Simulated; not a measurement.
# Dy6Cd4, LDA: a self-consistent calculation at fixed positions

Program: an electronic-structure code (development build), plane waves with its own PAW datasets. The cell is a known structure type with other elements put in, at an estimated volume. It was generated, and needn't be a real material.

## Input

Lengths are in Å, energies in eV and positions fractional. Keys for the starting density, mixing and convergence are left out.

```yaml
crystal:
  lattice:
    - [8.36823594, 0.0, 0.0]
    - [0.0, 8.36823594, 0.0]
    - [0.0, 0.0, 4.46549919]
  atoms:
    - { symbol: Dy, position: [0.173, 0.673, 0.5] }
    - { symbol: Dy, position: [0.327, 0.173, 0.5] }
    - { symbol: Dy, position: [0.827, 0.327, 0.5] }
    - { symbol: Dy, position: [0.673, 0.827, 0.5] }
    - { symbol: Cd, position: [0.377, 0.877, 0.0] }
    - { symbol: Cd, position: [0.123, 0.377, 0.0] }
    - { symbol: Cd, position: [0.623, 0.123, 0.0] }
    - { symbol: Cd, position: [0.877, 0.623, 0.0] }
    - { symbol: Dy, position: [0.0, 0.0, 0.0] }
    - { symbol: Dy, position: [0.5, 0.5, 0.0] }
kpoints:
  mp_grid: { grid: [2, 2, 4], shift: [0.5, 0.5, 0.0] }
magnetization:
  spin_polarized: false
scf:
  occupations: { method: fermi_dirac, width: 0.0399 }
  lower_state_search: "off"
hamiltonian:
  pseudopotentials: { kind: paw }
  xc: lda
basis:
  ecutwfc: 420
```

## Result

- Free energy: -94795.2598 eV per cell, -9479.5260 eV per atom (its zero depends on the PAW datasets)
- Energy extrapolated to zero smearing: -94794.4838 eV per cell
- Valence electrons: 200
- k-points at the start of the run: 3
- Spin: not polarised

Electrons near each atom are the smooth valence density's integral over a sphere (radii in Å: Dy 1.40, Cd 1.40). The spheres may overlap, only waves up to 11 Å⁻¹ are summed, and the values aren't ionic charges.

| Atom | Electrons |
|---|---|
| Dy 1 | 17.82 |
| Dy 2 | 17.82 |
| Dy 3 | 17.82 |
| Dy 4 | 17.82 |
| Cd 5 | 18.82 |
| Cd 6 | 18.82 |
| Cd 7 | 18.82 |
| Cd 8 | 18.82 |
| Dy 9 | 17.85 |
| Dy 10 | 17.85 |

Long-wave Fourier components of the smooth valence density, as its integral over the cell times exp(-iG·r), in electrons:

| h k l | d, Å | Re | Im |
|---|---|---|---|
| 1 1 0 | 5.917 | -17.0 | 0.00 |
| 1 -1 0 | 5.917 | -17.0 | 0.00 |
| 0 0 1 | 4.465 | 34.6 | 0.00 |
| 0 2 0 | 4.184 | -2.64 | 0.00 |
| 2 0 0 | 4.184 | -2.64 | 0.00 |
| 1 2 0 | 3.742 | 0.52 | 0.00 |
| 1 -2 0 | 3.742 | -0.52 | 0.00 |
| 2 1 0 | 3.742 | -0.52 | 0.00 |
| 2 -1 0 | 3.742 | 0.52 | 0.00 |
| 1 1 1 | 3.564 | 9.86 | 0.00 |
| 1 1 -1 | 3.564 | 9.86 | 0.00 |
| 1 -1 1 | 3.564 | 9.86 | 0.00 |
| 1 -1 -1 | 3.564 | 9.86 | 0.00 |
| 0 2 1 | 3.053 | 56.1 | 0.00 |

This state isn't known to be the ground state.
